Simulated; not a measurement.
# Pr2Pd2K2O6, PBE: a self-consistent calculation at fixed positions

Program: an electronic-structure code (development build), plane waves with its own PAW datasets. The cell matches entry 4307587 of the Crystallography Open Database, at 1.018 times its volume per atom.

## Input

Lengths are in Å, energies in eV and positions fractional. Keys for the starting density, mixing and convergence are left out.

```yaml
crystal:
  lattice:
    - [0.0, 3.981884, 0.0]
    - [6.671689, -1.990942, 0.0]
    - [1.943282, 0.0, -7.173258]
  atoms:
    - { symbol: Pr, position: [0.65052, 0.30104, 0.91897] }
    - { symbol: Pr, position: [0.34948, 0.69896, 0.08103] }
    - { symbol: Pd, position: [0.00665, 0.0133, 0.22254] }
    - { symbol: Pd, position: [0.99335, 0.9867, 0.77746] }
    - { symbol: K, position: [0.35751, 0.71502, 0.56441] }
    - { symbol: K, position: [0.64249, 0.28498, 0.43559] }
    - { symbol: O, position: [0.8322, 0.6644, 0.867] }
    - { symbol: O, position: [0.1678, 0.3356, 0.133] }
    - { symbol: O, position: [0.4938, 0.9876, 0.8011] }
    - { symbol: O, position: [0.5062, 0.0124, 0.1989] }
    - { symbol: O, position: [0.1515, 0.303, 0.7199] }
    - { symbol: O, position: [0.8485, 0.697, 0.2801] }
kpoints:
  mp_grid: { grid: [5, 3, 3], shift: [0.5, 0.5, 0.0] }
magnetization:
  spin_polarized: false
scf:
  occupations: { method: fermi_dirac }
  lower_state_search: "off"
hamiltonian:
  pseudopotentials: { kind: paw }
  xc: pbe
basis:
  ecutwfc: 420
```

## Result

- Free energy: -34302.5647 eV per cell, -2858.5471 eV per atom (its zero depends on the PAW datasets)
- Energy extrapolated to zero smearing: -34302.1096 eV per cell
- Valence electrons: 116
- k-points at the start of the run: 23
- Spin: not polarised

Electrons near each atom are the smooth valence density's integral over a sphere (radii in Å: Pr 1.40, Pd 1.40, K 1.40, O 0.95). The spheres may overlap, only waves up to 11 Å⁻¹ are summed, and the values aren't ionic charges.

| Atom | Electrons |
|---|---|
| Pr 1 | 10.41 |
| Pr 2 | 10.41 |
| Pd 3 | 17.65 |
| Pd 4 | 17.65 |
| K 5 | 7.88 |
| K 6 | 7.88 |
| O 7 | 5.62 |
| O 8 | 5.62 |
| O 9 | 5.70 |
| O 10 | 5.70 |
| O 11 | 5.61 |
| O 12 | 5.61 |

Long-wave Fourier components of the smooth valence density, as its integral over the cell times exp(-iG·r), in electrons:

| h k l | d, Å | Re | Im |
|---|---|---|---|
| 0 0 1 | 7.173 | 19.4 | 0.00 |
| 0 1 0 | 6.440 | 24.1 | 0.00 |
| 0 1 1 | 5.570 | 6.56 | 0.00 |
| 0 1 -1 | 4.269 | 0.67 | 0.00 |
| 1 0 0 | 3.804 | 11.6 | 0.00 |
| 1 -1 0 | 3.804 | 11.6 | 0.00 |
| 0 0 2 | 3.587 | -27.2 | 0.00 |
| 0 1 2 | 3.553 | -26.3 | 0.00 |
| 1 0 1 | 3.474 | 2.22 | 0.00 |
| 1 -1 -1 | 3.474 | 2.22 | 0.00 |
| 0 2 1 | 3.275 | -1.06 | 0.00 |
| 1 0 -1 | 3.258 | 3.90 | 0.00 |
| 1 -1 1 | 3.258 | 3.90 | 0.00 |
| 0 2 0 | 3.220 | 1.87 | 0.00 |

This state isn't known to be the ground state.
